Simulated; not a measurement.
# N8, r2SCAN: a self-consistent calculation at fixed positions

Program: an electronic-structure code (development build), plane waves with its own PAW datasets. The cell is strained, with displaced atoms. It was generated, and needn't be a real material.

## Input

Lengths are in Å, energies in eV and positions fractional. Keys for the starting density, mixing and convergence are left out.

```yaml
crystal:
  lattice:
    - [5.74794658, 0.02811108, -0.0449622]
    - [0.02811108, 5.68401893, 0.03822057]
    - [-0.0449622, 0.03822057, 5.74490826]
  atoms:
    - { symbol: "N", position: [0.04142849, 0.05704026, 0.05793337] }
    - { symbol: "N", position: [0.44984403, 0.95466558, 0.56508039] }
    - { symbol: "N", position: [0.53788842, 0.43377996, 0.93355507] }
    - { symbol: "N", position: [0.94361783, 0.55543172, 0.46123208] }
    - { symbol: "N", position: [0.94474626, 0.94208713, 0.93167425] }
    - { symbol: "N", position: [0.55562874, 0.06415953, 0.45038001] }
    - { symbol: "N", position: [0.46845712, 0.5462629, 0.07008819] }
    - { symbol: "N", position: [0.04076422, 0.43053036, 0.56238976] }
kpoints:
  mp_grid: { grid: [3, 3, 3], shift: [0.0, 0.5, 0.5] }
magnetization:
  spin_polarized: false
scf:
  occupations: { method: fermi_dirac }
  lower_state_search: "off"
hamiltonian:
  pseudopotentials: { kind: paw }
  xc: r2scan
basis:
  ecutwfc: 500
```

## Result

- Free energy: -3078.4511 eV per cell, -384.8064 eV per atom (its zero depends on the PAW datasets)
- Energy extrapolated to zero smearing: -3078.4511 eV per cell
- Valence electrons: 40
- k-points at the start of the run: 14
- Spin: not polarised

Electrons near each atom are the smooth valence density's integral over a sphere (radii in Å: N 1.02). The spheres may overlap, only waves up to 11 Å⁻¹ are summed, and the values aren't ionic charges.

| Atom | Electrons |
|---|---|
| N 1 | 5.43 |
| N 2 | 5.55 |
| N 3 | 5.55 |
| N 4 | 5.69 |
| N 5 | 5.43 |
| N 6 | 5.55 |
| N 7 | 5.54 |
| N 8 | 5.69 |

Long-wave Fourier components of the smooth valence density, as its integral over the cell times exp(-iG·r), in electrons:

| h k l | d, Å | Re | Im |
|---|---|---|---|
| 1 0 0 | 5.747 | -0.15 | 1.09 |
| 0 0 1 | 5.744 | -0.50 | 1.19 |
| 0 1 0 | 5.683 | 0.14 | -1.34 |
| 1 0 -1 | 4.095 | -0.25 | -0.65 |
| 0 1 1 | 4.068 | 0.19 | 0.53 |
| 1 1 0 | 4.061 | 0.03 | 0.34 |
| 1 0 1 | 4.031 | -0.24 | 0.33 |
| 1 -1 0 | 4.021 | 0.57 | -0.57 |
| 0 1 -1 | 4.013 | -0.05 | -0.07 |
| 1 -1 -1 | 3.326 | 22.9 | 0.90 |
| 1 1 -1 | 3.319 | 23.1 | 1.43 |
| 1 1 1 | 3.314 | 22.5 | -0.26 |
| 1 -1 1 | 3.263 | 23.2 | -0.45 |
| 2 0 0 | 2.874 | 20.6 | 0.55 |

This state isn't known to be the ground state.
